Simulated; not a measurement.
# CrKS7P2, a composed functional: a self-consistent calculation at fixed positions

Program: an electronic-structure code (development build), plane waves with its own PAW datasets. The cell is a crystal's, with a point defect. It was generated, and needn't be a real material.

## Input

Lengths are in Å, energies in eV and positions fractional. Keys for the starting density, mixing and convergence are left out.

```yaml
crystal:
  lattice:
    - [4.289614, 4.540158, 0.031009]
    - [4.345417, -4.58973, -0.040428]
    - [0.89473, -0.051635, -6.05425]
  atoms:
    - { symbol: Cr, position: [0.499124, 0.505146, 0.002844] }
    - { symbol: K, position: [0.099003, 0.901304, 0.503418] }
    - { symbol: S, position: [0.045511, 0.354837, 0.910949] }
    - { symbol: P, position: [0.646479, 0.947011, 0.078792] }
    - { symbol: P, position: [0.823467, 0.46977, 0.766463] }
    - { symbol: S, position: [0.530416, 0.18525, 0.232469] }
    - { symbol: S, position: [0.516541, 0.857452, 0.822041] }
    - { symbol: S, position: [0.147848, 0.482831, 0.177483] }
    - { symbol: S, position: [0.310084, 0.364728, 0.717669] }
    - { symbol: S, position: [0.626953, 0.686344, 0.279349] }
    - { symbol: S, position: [0.97232, 0.027867, 0.00179] }
kpoints:
  mp_grid: { grid: [3, 3, 3], shift: [0.0, 0.0, 0.5] }
magnetization:
  spin_polarized: false
scf:
  occupations: { method: fermi_dirac, width: 0.0174 }
  lower_state_search: "off"
hamiltonian:
  pseudopotentials: { kind: paw }
  xc: { exchange: { rpbe: 0.4, pbe: 0.6 }, correlation: pbe }
basis:
  ecutwfc: 420
```

## Result

- Free energy: -12757.0483 eV per cell, -1159.7317 eV per atom (its zero depends on the PAW datasets)
- Energy extrapolated to zero smearing: -12757.0410 eV per cell
- Valence electrons: 75
- k-points at the start of the run: 14
- Spin: not polarised

Electrons near each atom are the smooth valence density's integral over a sphere (radii in Å: Cr 1.40, K 1.40, S 1.32, P 1.39). The spheres may overlap, only waves up to 11 Å⁻¹ are summed, and the values aren't ionic charges.

| Atom | Electrons |
|---|---|
| Cr 1 | 13.66 |
| K 2 | 7.81 |
| S 3 | 6.47 |
| P 4 | 6.03 |
| P 5 | 5.02 |
| S 6 | 5.54 |
| S 7 | 5.58 |
| S 8 | 5.46 |
| S 9 | 5.56 |
| S 10 | 5.62 |
| S 11 | 5.61 |

Long-wave Fourier components of the smooth valence density, as its integral over the cell times exp(-iG·r), in electrons:

| h k l | d, Å | Re | Im |
|---|---|---|---|
| 0 1 0 | 6.266 | -9.83 | 0.26 |
| 1 0 0 | 6.207 | -9.60 | -1.88 |
| 0 0 1 | 6.053 | 20.6 | -0.39 |
| 0 1 1 | 4.637 | -10.0 | -7.61 |
| 1 -1 0 | 4.564 | 14.1 | 6.16 |
| 1 0 1 | 4.559 | -8.32 | 9.16 |
| 1 1 0 | 4.270 | 5.44 | -0.08 |
| 1 0 -1 | 4.139 | -14.0 | 0.87 |
| 0 1 -1 | 4.116 | -14.2 | -2.94 |
| 1 1 1 | 3.760 | 8.35 | -1.44 |
| 1 -1 -1 | 3.672 | 8.11 | 13.4 |
| 1 -1 1 | 3.617 | 5.92 | 12.8 |
| 1 1 -1 | 3.270 | -2.09 | 0.15 |
| 0 2 0 | 3.133 | 14.4 | 9.77 |

This state isn't known to be the ground state.
